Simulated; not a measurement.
# Eu2Os3B5, r2SCAN: a self-consistent calculation at fixed positions

Program: an electronic-structure code (development build), plane waves with its own PAW datasets. The cell is strained, with displaced atoms. It was generated, and needn't be a real material.

## Input

Lengths are in Å, energies in eV and positions fractional. Keys for the starting density, mixing and convergence are left out.

```yaml
crystal:
  lattice:
    - [0.006352, 4.090312, -0.000321]
    - [0.632057, -2.044565, 5.29529]
    - [6.649855, -2.03481, -0.017168]
  atoms:
    - { symbol: Eu, position: [0.060249, 0.432718, 0.231036] }
    - { symbol: Eu, position: [0.393174, 0.562051, 0.775961] }
    - { symbol: Os, position: [0.869143, 0.872553, 0.40031] }
    - { symbol: Os, position: [0.612157, 0.139157, 0.602439] }
    - { symbol: B, position: [0.478125, 0.07432, 0.87612] }
    - { symbol: B, position: [0.5246, 0.938377, 0.125093] }
    - { symbol: Os, position: [0.011732, 0.003594, 0.010312] }
    - { symbol: B, position: [0.744637, 0.501503, 0.508366] }
    - { symbol: B, position: [0.344427, 0.964219, 0.313366] }
    - { symbol: B, position: [0.075336, 0.032179, 0.679635] }
kpoints:
  mp_grid: { grid: [5, 4, 3], shift: [0.5, 0.0, 0.0] }
magnetization:
  spin_polarized: false
scf:
  occupations: { method: fermi_dirac, width: 0.108 }
  lower_state_search: standard
hamiltonian:
  pseudopotentials: { kind: paw }
  xc: r2scan
basis:
  ecutwfc: 500
```

## Result

- Free energy: -52526.2359 eV per cell, -5252.6236 eV per atom (its zero depends on the PAW datasets)
- Energy extrapolated to zero smearing: -52526.0999 eV per cell
- Valence electrons: 97
- k-points at the start of the run: 31
- Spin: not polarised

Electrons near each atom are the smooth valence density's integral over a sphere (radii in Å: Eu 1.40, Os 1.40, B 1.15). The spheres may overlap, only waves up to 11 Å⁻¹ are summed, and the values aren't ionic charges.

| Atom | Electrons |
|---|---|
| Eu 1 | 14.75 |
| Eu 2 | 14.74 |
| Os 3 | 15.42 |
| Os 4 | 15.41 |
| B 5 | 3.35 |
| B 6 | 3.43 |
| Os 7 | 15.20 |
| B 8 | 3.18 |
| B 9 | 3.30 |
| B 10 | 3.21 |

Long-wave Fourier components of the smooth valence density, as its integral over the cell times exp(-iG·r), in electrons:

| h k l | d, Å | Re | Im |
|---|---|---|---|
| 0 0 1 | 6.608 | -5.62 | -0.74 |
| 0 1 0 | 5.297 | 12.3 | -1.47 |
| 0 1 1 | 4.390 | 2.05 | -1.23 |
| 0 1 -1 | 3.916 | -3.56 | 1.42 |
| 1 0 0 | 3.711 | 8.72 | 2.62 |
| 1 -1 -1 | 3.705 | 7.92 | 3.25 |
| 1 -1 0 | 3.629 | 6.18 | 12.0 |
| 1 0 -1 | 3.623 | 5.72 | 11.2 |
| 0 0 2 | 3.304 | -4.71 | -0.79 |
| 0 1 2 | 2.962 | 12.0 | -1.31 |
| 1 0 1 | 2.950 | 9.56 | -35.2 |
| 1 -1 -2 | 2.942 | 12.2 | -32.9 |
| 1 -1 1 | 2.830 | 6.77 | 6.43 |
| 1 0 -2 | 2.822 | 5.65 | 8.90 |

This state isn't known to be the ground state.
